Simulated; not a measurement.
# Rb2InCl6, r2SCAN: a self-consistent calculation at fixed positions

Program: an electronic-structure code (development build), plane waves with its own PAW datasets. The cell is a known structure type with other elements put in, then strained and with its atoms displaced. It was generated, and needn't be a real material.

## Input

Lengths are in Å, energies in eV and positions fractional. Keys for the starting density, mixing and convergence are left out.

```yaml
crystal:
  lattice:
    - [0.021525, 5.113074, 5.133173]
    - [5.320218, 0.03374, 5.120958]
    - [5.410812, 5.191453, -0.056854]
  atoms:
    - { symbol: Rb, position: [0.205958, 0.279945, 0.236189] }
    - { symbol: Rb, position: [0.764093, 0.743809, 0.753484] }
    - { symbol: In, position: [0.033419, 0.044529, 0.961974] }
    - { symbol: Cl, position: [0.771731, 0.277584, 0.22118] }
    - { symbol: Cl, position: [0.234955, 0.770975, 0.243492] }
    - { symbol: Cl, position: [0.168175, 0.777794, 0.832295] }
    - { symbol: Cl, position: [0.727992, 0.234904, 0.772053] }
    - { symbol: Cl, position: [0.272028, 0.22381, 0.769525] }
    - { symbol: Cl, position: [0.760403, 0.761819, 0.216191] }
kpoints:
  mp_grid: { grid: [3, 3, 3], shift: [0.5, 0.5, 0.5] }
magnetization:
  spin_polarized: false
scf:
  occupations: { method: cold, width: 0.0117 }
  lower_state_search: "off"
hamiltonian:
  pseudopotentials: { kind: paw }
  xc: r2scan
basis:
  ecutwfc: 500
```

## Result

- Free energy: -18681.6602 eV per cell, -2075.7400 eV per atom (its zero depends on the PAW datasets)
- Energy extrapolated to zero smearing: -18681.6601 eV per cell
- Valence electrons: 73
- k-points at the start of the run: 14
- Spin: not polarised

Electrons near each atom are the smooth valence density's integral over a sphere (radii in Å: Rb 1.40, In 1.40, Cl 1.28). The spheres may overlap, only waves up to 11 Å⁻¹ are summed, and the values aren't ionic charges.

| Atom | Electrons |
|---|---|
| Rb 1 | 7.44 |
| Rb 2 | 7.43 |
| In 3 | 11.70 |
| Cl 4 | 6.17 |
| Cl 5 | 6.18 |
| Cl 6 | 6.31 |
| Cl 7 | 6.15 |
| Cl 8 | 6.36 |
| Cl 9 | 6.07 |

Long-wave Fourier components of the smooth valence density, as its integral over the cell times exp(-iG·r), in electrons:

| h k l | d, Å | Re | Im |
|---|---|---|---|
| 0 0 1 | 6.105 | 18.5 | 1.85 |
| 1 1 1 | 6.017 | 7.47 | -2.92 |
| 1 0 0 | 5.984 | 16.2 | -1.24 |
| 0 1 0 | 5.968 | 11.6 | -2.88 |
| 0 1 1 | 5.354 | 9.76 | 3.97 |
| 1 1 0 | 5.155 | 6.65 | -3.25 |
| 1 0 1 | 5.134 | 8.60 | -2.47 |
| 1 1 2 | 3.746 | 10.7 | 3.72 |
| 1 0 -1 | 3.738 | 11.6 | -2.87 |
| 1 2 1 | 3.689 | 9.27 | -1.83 |
| 1 -1 0 | 3.667 | 10.3 | -3.21 |
| 0 1 -1 | 3.653 | 8.76 | -5.77 |
| 2 1 1 | 3.623 | 8.33 | -2.63 |
| 0 1 2 | 3.238 | 5.57 | 4.27 |

This state isn't known to be the ground state.
